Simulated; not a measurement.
# Ag6S4Cs2, r2SCAN: a self-consistent calculation at fixed positions

Program: an electronic-structure code (development build), plane waves with its own PAW datasets. The cell is a known structure type with other elements put in, then strained and with its atoms displaced. It was generated, and needn't be a real material.

## Input

Lengths are in Å, energies in eV and positions fractional. Keys for the starting density, mixing and convergence are left out.

```yaml
crystal:
  lattice:
    - [-0.041375, 4.436659, -0.002154]
    - [8.332206, -2.296508, -0.078499]
    - [3.660621, -0.029748, -8.125439]
  atoms:
    - { symbol: Ag, position: [0.075695, 0.127307, 0.604963] }
    - { symbol: Ag, position: [0.942686, 0.873263, 0.392489] }
    - { symbol: S, position: [0.543272, 0.014632, 0.790608] }
    - { symbol: S, position: [0.514402, 0.967425, 0.215595] }
    - { symbol: Ag, position: [0.60865, 0.188986, 0.349793] }
    - { symbol: Ag, position: [0.343177, 0.797223, 0.659081] }
    - { symbol: Ag, position: [0.754246, 0.401549, 0.54864] }
    - { symbol: Ag, position: [0.350032, 0.616865, 0.407502] }
    - { symbol: S, position: [0.227312, 0.39778, 0.277937] }
    - { symbol: S, position: [0.859874, 0.612364, 0.718411] }
    - { symbol: Cs, position: [0.18102, 0.289977, 0.975835] }
    - { symbol: Cs, position: [0.807899, 0.738319, 0.043951] }
kpoints:
  mp_grid: { grid: [4, 3, 3], shift: [0.0, 0.5, 0.5] }
magnetization:
  spin_polarized: false
scf:
  occupations: { method: fermi_dirac }
  lower_state_search: "off"
hamiltonian:
  pseudopotentials: { kind: paw }
  xc: r2scan
basis:
  ecutwfc: 500
```

## Result

- Free energy: -60623.2917 eV per cell, -5051.9410 eV per atom (its zero depends on the PAW datasets)
- Energy extrapolated to zero smearing: -60623.2901 eV per cell
- Valence electrons: 156
- k-points at the start of the run: 19
- Spin: not polarised

Electrons near each atom are the smooth valence density's integral over a sphere (radii in Å: Ag 1.40, S 1.32, Cs 1.40). The spheres may overlap, only waves up to 11 Å⁻¹ are summed, and the values aren't ionic charges.

| Atom | Electrons |
|---|---|
| Ag 1 | 17.94 |
| Ag 2 | 17.98 |
| S 3 | 5.24 |
| S 4 | 5.27 |
| Ag 5 | 17.96 |
| Ag 6 | 18.17 |
| Ag 7 | 17.92 |
| Ag 8 | 18.01 |
| S 9 | 5.24 |
| S 10 | 5.35 |
| Cs 11 | 6.70 |
| Cs 12 | 6.72 |

Long-wave Fourier components of the smooth valence density, as the integral over the cell of the density times exp(-iG·r), in electrons:

| h k l | d, Å | Re | Im |
|---|---|---|---|
| 0 0 1 | 8.090 | -64.7 | -5.03 |
| 0 1 0 | 7.544 | 8.84 | 3.15 |
| 0 1 1 | 7.235 | -3.80 | 2.32 |
| 0 1 -1 | 4.633 | 4.18 | -1.14 |
| 0 1 2 | 4.420 | -18.8 | -7.82 |
| 1 -1 0 | 4.276 | -8.00 | 0.81 |
| 1 0 0 | 4.236 | -1.91 | -1.04 |
| 0 2 1 | 4.150 | 0.25 | 1.85 |
| 0 0 2 | 4.045 | 8.55 | 4.91 |
| 1 -1 -1 | 3.979 | 7.03 | 9.18 |
| 1 0 1 | 3.951 | 6.90 | 7.37 |
| 0 2 0 | 3.772 | -16.5 | -0.59 |
| 0 2 2 | 3.618 | 5.21 | 6.68 |
| 1 -1 1 | 3.609 | 9.75 | -1.71 |

This state isn't known to be the ground state.
